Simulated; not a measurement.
# La2S2F2, a composed functional: a self-consistent calculation at fixed positions

Program: an electronic-structure code (development build), plane waves with its own PAW datasets. The cell is strained, with displaced atoms. It was generated, and needn't be a real material.

## Input

Lengths are in Å, energies in eV and positions fractional. Keys for the starting density, mixing and convergence are left out.

```yaml
crystal:
  lattice:
    - [4.105504, 0.004429, -0.044056]
    - [0.004429, 3.964062, -0.06345]
    - [-0.076307, -0.1099, 7.199999]
  atoms:
    - { symbol: La, position: [0.228591, 0.229172, 0.239372] }
    - { symbol: La, position: [0.747867, 0.739613, 0.774099] }
    - { symbol: S, position: [0.260601, 0.255373, 0.661591] }
    - { symbol: S, position: [0.758902, 0.737872, 0.335034] }
    - { symbol: F, position: [0.738888, 0.256553, 0.998578] }
    - { symbol: F, position: [0.241383, 0.764102, 0.001145] }
kpoints:
  mp_grid: { grid: [5, 5, 3], shift: [0.5, 0.0, 0.0] }
magnetization:
  spin_polarized: false
scf:
  occupations: { method: gaussian, width: 0.0721 }
  lower_state_search: "off"
hamiltonian:
  pseudopotentials: { kind: paw }
  xc:
    exchange: { pbe: { weight: 1.0, kappa: 0.835, mu: 0.1651 } }
    correlation: pbe
basis:
  ecutwfc: 420
```

## Result

- Free energy: -15791.6428 eV per cell, -2631.9405 eV per atom (its zero depends on the PAW datasets)
- Energy extrapolated to zero smearing: -15791.6428 eV per cell
- Valence electrons: 48
- k-points at the start of the run: 38
- Spin: not polarised

Electrons near each atom are the smooth valence density's integral over a sphere (radii in Å: La 1.40, S 1.32, F 0.96). The spheres may overlap, only waves up to 11 Å⁻¹ are summed, and the values aren't ionic charges.

| Atom | Electrons |
|---|---|
| La 1 | 8.12 |
| La 2 | 8.10 |
| S 3 | 5.38 |
| S 4 | 5.38 |
| F 5 | 6.69 |
| F 6 | 6.69 |

Long-wave Fourier components of the smooth valence density, as its integral over the cell times exp(-iG·r), in electrons:

| h k l | d, Å | Re | Im |
|---|---|---|---|
| 0 0 1 | 7.196 | 9.86 | -0.13 |
| 1 0 0 | 4.105 | 0.60 | 0.04 |
| 0 1 0 | 3.963 | 0.24 | 0.00 |
| 1 0 -1 | 3.599 | 4.34 | 1.66 |
| 0 0 2 | 3.598 | -1.52 | 0.82 |
| 1 0 1 | 3.533 | -4.31 | -0.65 |
| 0 1 -1 | 3.518 | 4.53 | 1.35 |
| 0 1 1 | 3.426 | -3.45 | -0.39 |
| 1 1 0 | 2.853 | -1.39 | -1.06 |
| 1 -1 0 | 2.849 | 1.57 | -1.94 |
| 1 0 -2 | 2.735 | 5.08 | -0.18 |
| 0 1 -2 | 2.706 | 5.23 | 0.21 |
| 1 1 -1 | 2.687 | 12.6 | -0.22 |
| 1 0 2 | 2.678 | -5.78 | 0.17 |

This state isn't known to be the ground state.
